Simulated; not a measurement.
# BLaRh3, revPBE with spin-orbit coupling: a self-consistent calculation at fixed positions

Program: an electronic-structure code (development build), plane waves with its own PAW datasets. The cell is a known structure type with other elements put in, at an estimated volume. It was generated, and needn't be a real material.

## Input

Lengths are in Å, energies in eV and positions fractional. Keys for the starting density, mixing and convergence are left out.

```yaml
crystal:
  lattice:
    - [4.19872773, 0.0, 0.0]
    - [0.0, 4.19872773, 0.0]
    - [0.0, 0.0, 4.19872773]
  atoms:
    - { symbol: B, position: [0.5, 0.5, 0.5] }
    - { symbol: La, position: [0.0, 0.0, 0.0] }
    - { symbol: Rh, position: [0.0, 0.5, 0.5], spin: 1, spin_axis: [0.0, 0.0, 1.0] }
    - { symbol: Rh, position: [0.5, 0.0, 0.5], spin: 1, spin_axis: [0.0, 0.0, 1.0] }
    - { symbol: Rh, position: [0.5, 0.5, 0.0], spin: 1, spin_axis: [0.0, 0.0, 1.0] }
kpoints:
  mp_grid: { grid: [4, 4, 4], shift: [0.0, 0.0, 0.0] }
magnetization:
  noncollinear: true
  spin_orbit: true
scf:
  occupations: { method: fermi_dirac }
hamiltonian:
  pseudopotentials: { kind: paw_fr }
  xc: revpbe
basis:
  ecutwfc: 420
```

## Result

- Free energy: -25652.3126 eV per cell, -5130.4625 eV per atom (its zero depends on the PAW datasets)
- Energy extrapolated to zero smearing: -25652.2712 eV per cell
- Valence electrons: 65
- k-points at the start of the run: 18
- Spin: spinor wavefunctions, with every site's spin moment under 0.01 μB

Electrons near each atom are the smooth valence density's integral over a sphere (radii in Å: B 1.15, La 1.40, Rh 1.40). The spheres may overlap, only waves up to 11 Å⁻¹ are summed, and the values aren't ionic charges.

| Atom | Electrons |
|---|---|
| B 1 | 3.41 |
| La 2 | 8.46 |
| Rh 3 | 16.52 |
| Rh 4 | 16.52 |
| Rh 5 | 16.52 |

Long-wave Fourier components of the smooth valence density, as its integral over the cell times exp(-iG·r), in electrons:

| h k l | d, Å | Re | Im |
|---|---|---|---|
| 0 0 1 | 4.199 | -8.90 | 0.00 |
| 0 1 0 | 4.199 | -8.90 | 0.00 |
| 1 0 0 | 4.199 | -8.90 | 0.00 |
| 0 1 1 | 2.969 | -5.37 | 0.00 |
| 0 1 -1 | 2.969 | -5.37 | 0.00 |
| 1 0 1 | 2.969 | -5.37 | 0.00 |
| 1 0 -1 | 2.969 | -5.37 | 0.00 |
| 1 1 0 | 2.969 | -5.37 | 0.00 |
| 1 -1 0 | 2.969 | -5.37 | 0.00 |
| 1 1 1 | 2.424 | 27.6 | 0.00 |
| 1 1 -1 | 2.424 | 27.6 | 0.00 |
| 1 -1 1 | 2.424 | 27.6 | 0.00 |
| 1 -1 -1 | 2.424 | 27.6 | 0.00 |
| 0 0 2 | 2.099 | 23.7 | 0.00 |

This state isn't known to be the ground state.
